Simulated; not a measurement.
# Li2CaF8Hf, LDA: a self-consistent calculation at fixed positions

Program: an electronic-structure code (development build), plane waves with its own PAW datasets. The cell is strained, with displaced atoms. It was generated, and needn't be a real material.

## Input

Lengths are in Å, energies in eV and positions fractional. Keys for the starting density, mixing and convergence are left out.

```yaml
crystal:
  lattice:
    - [-0.021357, 5.130899, 0.027311]
    - [5.098077, -0.021357, -0.003134]
    - [2.54159, 2.526625, -5.267233]
  atoms:
    - { symbol: Li, position: [0.473319, 0.483375, 0.007376] }
    - { symbol: Ca, position: [0.001061, 0.991856, 0.014645] }
    - { symbol: F, position: [0.550942, 0.690718, 0.214213] }
    - { symbol: F, position: [0.301783, 0.758242, 0.808699] }
    - { symbol: F, position: [0.25685, 0.139213, 0.19637] }
    - { symbol: F, position: [0.894374, 0.413325, 0.803657] }
    - { symbol: F, position: [0.980928, 0.616109, 0.380639] }
    - { symbol: F, position: [0.345278, 0.334455, 0.677963] }
    - { symbol: F, position: [0.654618, 0.056349, 0.352096] }
    - { symbol: F, position: [0.96254, 0.986113, 0.653784] }
    - { symbol: Hf, position: [0.245947, 0.75621, 0.507815] }
    - { symbol: Li, position: [0.758571, 0.239309, 0.489053] }
kpoints:
  mp_grid: { grid: [4, 4, 4], shift: [0.0, 0.5, 0.5] }
magnetization:
  spin_polarized: false
scf:
  occupations: { method: fermi_dirac }
  lower_state_search: "off"
hamiltonian:
  pseudopotentials: { kind: paw }
  xc: lda
basis:
  ecutwfc: 420
```

## Result

- Free energy: -24023.3766 eV per cell, -2001.9481 eV per atom (its zero depends on the PAW datasets)
- Energy extrapolated to zero smearing: -24023.3766 eV per cell
- Valence electrons: 98
- k-points at the start of the run: 32
- Spin: not polarised

Electrons near each atom are the smooth valence density's integral over a sphere (radii in Å: Li 1.40, Ca 1.40, F 0.96, Hf 1.40). The spheres may overlap, only waves up to 11 Å⁻¹ are summed, and the values aren't ionic charges.

| Atom | Electrons |
|---|---|
| Li 1 | 3.59 |
| Ca 2 | 8.67 |
| F 3 | 6.73 |
| F 4 | 6.75 |
| F 5 | 6.74 |
| F 6 | 6.73 |
| F 7 | 6.74 |
| F 8 | 6.73 |
| F 9 | 6.74 |
| F 10 | 6.74 |
| Hf 11 | 24.28 |
| Li 12 | 3.95 |

Long-wave Fourier components of the smooth valence density, as its integral over the cell times exp(-iG·r), in electrons:

| h k l | d, Å | Re | Im |
|---|---|---|---|
| 0 0 1 | 5.279 | -21.4 | 1.41 |
| 1 0 0 | 4.634 | 7.86 | -23.5 |
| 1 0 1 | 4.595 | 6.86 | 22.5 |
| 0 1 1 | 4.593 | 3.81 | -23.7 |
| 0 1 0 | 4.589 | 7.11 | 20.1 |
| 1 -1 0 | 3.631 | -13.0 | -0.32 |
| 1 1 1 | 3.601 | -11.8 | 0.77 |
| 1 -1 -1 | 3.004 | 25.5 | 4.72 |
| 1 1 0 | 2.984 | 22.6 | -0.20 |
| 1 -1 1 | 2.980 | 24.0 | -1.66 |
| 1 1 2 | 2.966 | 24.2 | 2.00 |
| 1 0 -1 | 2.917 | -7.18 | 3.04 |
| 0 1 2 | 2.898 | -0.46 | 8.50 |
| 0 1 -1 | 2.895 | -2.25 | -8.68 |

This state isn't known to be the ground state.
